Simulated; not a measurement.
# Cu2Si2Sm2, PBE: a self-consistent calculation at fixed positions

Program: an electronic-structure code (development build), plane waves with its own PAW datasets. The cell is a known structure type with other elements put in, then strained and with its atoms displaced. It was generated, and needn't be a real material.

## Input

Lengths are in Å, energies in eV and positions fractional. Keys for the starting density, mixing and convergence are left out.

```yaml
crystal:
  lattice:
    - [4.213554, -0.069161, -0.066783]
    - [-2.166672, 3.793553, 0.135818]
    - [-0.125905, 0.222977, 8.07676]
  atoms:
    - { symbol: Cu, position: [0.331592, 0.610632, 0.7828] }
    - { symbol: Cu, position: [0.698771, 0.377675, 0.262196] }
    - { symbol: Si, position: [0.371227, 0.705768, 0.240173] }
    - { symbol: Si, position: [0.509333, 0.238796, 0.778623] }
    - { symbol: Sm, position: [0.964794, 0.03341, 0.00164] }
    - { symbol: Sm, position: [0.942616, 0.922061, 0.515145] }
kpoints:
  mp_grid: { grid: [5, 5, 3], shift: [0.0, 0.5, 0.0] }
magnetization:
  spin_polarized: false
scf:
  occupations: { method: fermi_dirac }
  lower_state_search: "off"
hamiltonian:
  pseudopotentials: { kind: paw }
  xc: pbe
basis:
  ecutwfc: 420
```

## Result

- Free energy: -31004.0974 eV per cell, -5167.3496 eV per atom (its zero depends on the PAW datasets)
- Energy extrapolated to zero smearing: -31003.2913 eV per cell
- Valence electrons: 78
- k-points at the start of the run: 38
- Spin: not polarised

Electrons near each atom are the smooth valence density's integral over a sphere (radii in Å: Cu 1.40, Si 1.40, Sm 1.40). The spheres may overlap, only waves up to 11 Å⁻¹ are summed, and the values aren't ionic charges.

| Atom | Electrons |
|---|---|
| Cu 1 | 18.77 |
| Cu 2 | 18.57 |
| Si 3 | 3.33 |
| Si 4 | 3.58 |
| Sm 5 | 13.75 |
| Sm 6 | 13.62 |

Long-wave Fourier components of the smooth valence density, as the integral over the cell of the density times exp(-iG·r), in electrons:

| h k l | d, Å | Re | Im |
|---|---|---|---|
| 0 0 1 | 8.065 | 3.26 | 0.83 |
| 0 0 2 | 4.032 | -13.1 | 7.19 |
| 0 1 0 | 3.753 | -4.54 | 1.77 |
| 1 -1 0 | 3.722 | 8.91 | 4.05 |
| 1 0 0 | 3.624 | 3.81 | 5.88 |
| 0 1 1 | 3.475 | -18.3 | -3.25 |
| 1 -1 -1 | 3.450 | 24.7 | 3.95 |
| 0 1 -1 | 3.335 | 17.0 | -4.49 |
| 1 -1 1 | 3.313 | -26.4 | 14.3 |
| 1 0 1 | 3.306 | 24.9 | -7.29 |
| 1 0 -1 | 3.306 | -27.0 | -2.95 |
| 0 1 2 | 2.825 | 34.2 | -3.89 |
| 1 -1 -2 | 2.811 | 27.4 | 5.86 |
| 1 0 2 | 2.696 | 29.6 | -2.20 |

This state isn't known to be the ground state. Spin polarisation was switched off, and a magnetic state may lie much lower.
